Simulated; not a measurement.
# BaBr2, PBE: a self-consistent calculation at fixed positions

Program: an electronic-structure code (development build), plane waves with its own PAW datasets. The cell is a known structure type with other elements put in, then strained and with its atoms displaced. It was generated, and needn't be a real material.

## Input

Lengths are in Å, energies in eV and positions fractional. Keys for the starting density, mixing and convergence are left out.

```yaml
crystal:
  lattice:
    - [0.011779, 3.705574, 3.879252]
    - [3.75429, -0.008893, 3.899924]
    - [3.844559, 3.816514, -0.099162]
  atoms:
    - { symbol: Ba, position: [0.101657, 0.010987, 0.020526] }
    - { symbol: Br, position: [0.295137, 0.233625, 0.210419] }
    - { symbol: Br, position: [0.785528, 0.707852, 0.784118] }
kpoints:
  mp_grid: { grid: [4, 4, 4], shift: [0.5, 0.5, 0.5] }
magnetization:
  spin_polarized: false
scf:
  occupations: { method: fermi_dirac }
  lower_state_search: "off"
hamiltonian:
  pseudopotentials: { kind: paw }
  xc: pbe
basis:
  ecutwfc: 420
```

## Result

- Free energy: -11521.7662 eV per cell, -3840.5887 eV per atom (its zero depends on the PAW datasets)
- Energy extrapolated to zero smearing: -11521.7662 eV per cell
- Valence electrons: 24
- k-points at the start of the run: 32
- Spin: not polarised

Electrons near each atom are the smooth valence density's integral over a sphere (radii in Å: Ba 1.40, Br 1.40). The spheres may overlap, only waves up to 11 Å⁻¹ are summed, and the values aren't ionic charges.

| Atom | Electrons |
|---|---|
| Ba 1 | 7.43 |
| Br 2 | 6.20 |
| Br 3 | 6.15 |

Long-wave Fourier components of the smooth valence density, as its integral over the cell times exp(-iG·r), in electrons:

| h k l | d, Å | Re | Im |
|---|---|---|---|
| 0 0 1 | 4.539 | 8.10 | -0.71 |
| 0 1 0 | 4.397 | 4.94 | -0.52 |
| 1 1 1 | 4.388 | 2.66 | -4.14 |
| 1 0 0 | 4.365 | 4.28 | -3.29 |
| 1 1 0 | 3.937 | -4.67 | -2.77 |
| 0 1 1 | 3.792 | -3.21 | -2.62 |
| 1 0 1 | 3.763 | -4.32 | -1.52 |
| 0 1 -1 | 2.763 | 7.56 | 0.96 |
| 1 0 -1 | 2.758 | 7.12 | -2.69 |
| 1 1 2 | 2.707 | 5.97 | -2.45 |
| 1 2 1 | 2.705 | 6.30 | -1.54 |
| 2 1 1 | 2.680 | 4.57 | -4.03 |
| 1 -1 0 | 2.636 | 6.16 | -3.26 |
| 1 1 -1 | 2.396 | 0.61 | -1.07 |

This state isn't known to be the ground state.
